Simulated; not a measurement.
# Dy2, PBE: a self-consistent calculation at fixed positions

Program: an electronic-structure code (development build), plane waves with its own PAW datasets. The cell is a known structure type with other elements put in, then strained and with its atoms displaced. It was generated, and needn't be a real material.

## Input

Lengths are in Å, energies in eV and positions fractional. Keys for the starting density, mixing and convergence are left out.

```yaml
crystal:
  lattice:
    - [3.137818, 0.062603, 0.017052]
    - [-1.514693, 2.757892, 0.028333]
    - [0.027277, 0.068084, 5.002056]
  atoms:
    - { symbol: Dy, position: [0.267664, 0.652461, 0.276559] }
    - { symbol: Dy, position: [0.674382, 0.364541, 0.756749] }
kpoints:
  mp_grid: { grid: [6, 6, 4], shift: [0.0, 0.5, 0.0] }
magnetization:
  spin_polarized: false
scf:
  occupations: { method: fermi_dirac }
  lower_state_search: "off"
hamiltonian:
  pseudopotentials: { kind: paw }
  xc: pbe
basis:
  ecutwfc: 420
```

## Result

- Free energy: -21203.0203 eV per cell, -10601.5102 eV per atom (its zero depends on the PAW datasets)
- Energy extrapolated to zero smearing: -21202.4368 eV per cell
- Valence electrons: 40
- k-points at the start of the run: 72
- Spin: not polarised

Electrons near each atom are the smooth valence density's integral over a sphere (radii in Å: Dy 1.40). The spheres may overlap, only waves up to 11 Å⁻¹ are summed, and the values aren't ionic charges.

| Atom | Electrons |
|---|---|
| Dy 1 | 18.30 |
| Dy 2 | 18.30 |

Long-wave Fourier components of the smooth valence density, as its integral over the cell times exp(-iG·r), in electrons:

| h k l | d, Å | Re | Im |
|---|---|---|---|
| 0 0 1 | 5.000 | -2.06 | 0.22 |
| 0 1 0 | 2.787 | -14.8 | 0.79 |
| 1 0 0 | 2.780 | -6.75 | -1.24 |
| 1 -1 0 | 2.688 | -13.0 | -3.11 |
| 0 0 2 | 2.500 | -21.2 | 4.49 |
| 0 1 1 | 2.462 | 17.5 | -2.79 |
| 1 0 1 | 2.453 | -20.1 | -1.56 |
| 0 1 -1 | 2.407 | -15.7 | -0.81 |
| 1 0 -1 | 2.407 | 19.7 | 5.80 |
| 1 -1 -1 | 2.372 | -15.3 | -5.42 |
| 1 -1 1 | 2.364 | 17.5 | 2.31 |
| 0 1 2 | 1.886 | 8.00 | -2.15 |
| 1 0 2 | 1.880 | 6.49 | -0.18 |
| 1 0 -2 | 1.839 | 2.43 | 1.00 |

This state isn't known to be the ground state.
